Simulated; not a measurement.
# CoS4Mo2, r2SCAN with spin-orbit coupling: a self-consistent calculation at fixed positions

Program: an electronic-structure code (development build), plane waves with its own PAW datasets. The cell is strained, with displaced atoms. It was generated, and needn't be a real material.

## Input

Lengths are in Å, energies in eV and positions fractional. Keys for the starting density, mixing and convergence are left out.

```yaml
crystal:
  lattice:
    - [-0.016944, 3.327223, -0.065929]
    - [3.876374, -1.78657, 5.34951]
    - [2.996686, 0.089114, -5.325283]
  atoms:
    - { symbol: Co, position: [0.993467, 0.026058, 0.983537], spin: 3, spin_axis: [0.49036, 0.01458, -0.8714] }
    - { symbol: S, position: [0.467604, 0.727947, 0.006262] }
    - { symbol: S, position: [0.637055, 0.293186, 0.003512] }
    - { symbol: S, position: [0.153327, 0.180874, 0.367845] }
    - { symbol: S, position: [0.82965, 0.759209, 0.539252] }
    - { symbol: Mo, position: [0.243271, 0.504336, 0.336176], spin: 2, spin_axis: [0.49036, 0.01458, -0.8714] }
    - { symbol: Mo, position: [0.683333, 0.470193, 0.640202], spin: 2, spin_axis: [0.49036, 0.01458, -0.8714] }
kpoints:
  mp_grid: { grid: [6, 3, 3], shift: [0.5, 0.0, 0.0] }
magnetization:
  noncollinear: true
  spin_orbit: true
scf:
  occupations: { method: cold, width: 0.0216 }
hamiltonian:
  pseudopotentials: { kind: paw_fr }
  xc: r2scan
basis:
  ecutwfc: 500
```

## Result

- Free energy: -18678.5615 eV per cell, -2668.3659 eV per atom (its zero depends on the PAW datasets)
- Energy extrapolated to zero smearing: -18678.5615 eV per cell
- Valence electrons: 69
- k-points at the start of the run: 54
- Spin: spinor wavefunctions
- Total spin moment of the cell: about (0.8, 0.0, -1.4) μB

Electrons near each atom are the smooth valence density's integral over a sphere (radii in Å: Co 1.39, S 1.32, Mo 1.40). The spheres may overlap, only waves up to 11 Å⁻¹ are summed, and the values aren't ionic charges. The spin moments are the program's own, under a smooth weight round each atom that overlaps its neighbours', so an atom can show some of a neighbour's spin and they needn't add up to the total.

| Atom | Electrons | Spin moment (x, y, z), μB |
|---|---|---|
| Co 1 | 16.70 | 0.72, 0.02, -1.29 |
| S 2 | 5.33 | -0.01, 0.00, 0.01 |
| S 3 | 5.48 | 0.01, 0.00, -0.01 |
| S 4 | 5.73 | 0.01, 0.00, -0.02 |
| S 5 | 5.80 | 0.01, 0.00, -0.01 |
| Mo 6 | 13.16 | 0.02, 0.00, -0.04 |
| Mo 7 | 12.92 | 0.02, 0.00, -0.04 |

Long-wave Fourier components of the smooth valence density, as its integral over the cell times exp(-iG·r), in electrons:

| h k l | d, Å | Re | Im |
|---|---|---|---|
| 0 1 0 | 5.976 | -7.65 | -3.82 |
| 0 0 1 | 5.556 | 3.73 | -2.02 |
| 0 1 -1 | 5.318 | 26.4 | -4.15 |
| 0 1 1 | 3.421 | 19.6 | -0.96 |
| 0 2 -1 | 3.256 | 5.62 | -4.95 |
| 1 -1 0 | 3.227 | 17.8 | 2.66 |
| 1 0 0 | 3.181 | 8.19 | 1.61 |
| 0 1 -2 | 3.050 | 13.4 | -3.45 |
| 0 2 0 | 2.988 | 17.7 | -2.82 |
| 1 -1 1 | 2.958 | 18.2 | 6.26 |
| 1 0 -1 | 2.882 | 21.4 | 2.65 |
| 0 0 2 | 2.778 | 13.8 | 2.69 |
| 0 2 -2 | 2.659 | -3.69 | -5.07 |
| 1 0 1 | 2.652 | -3.85 | -1.08 |

This state isn't known to be the ground state.
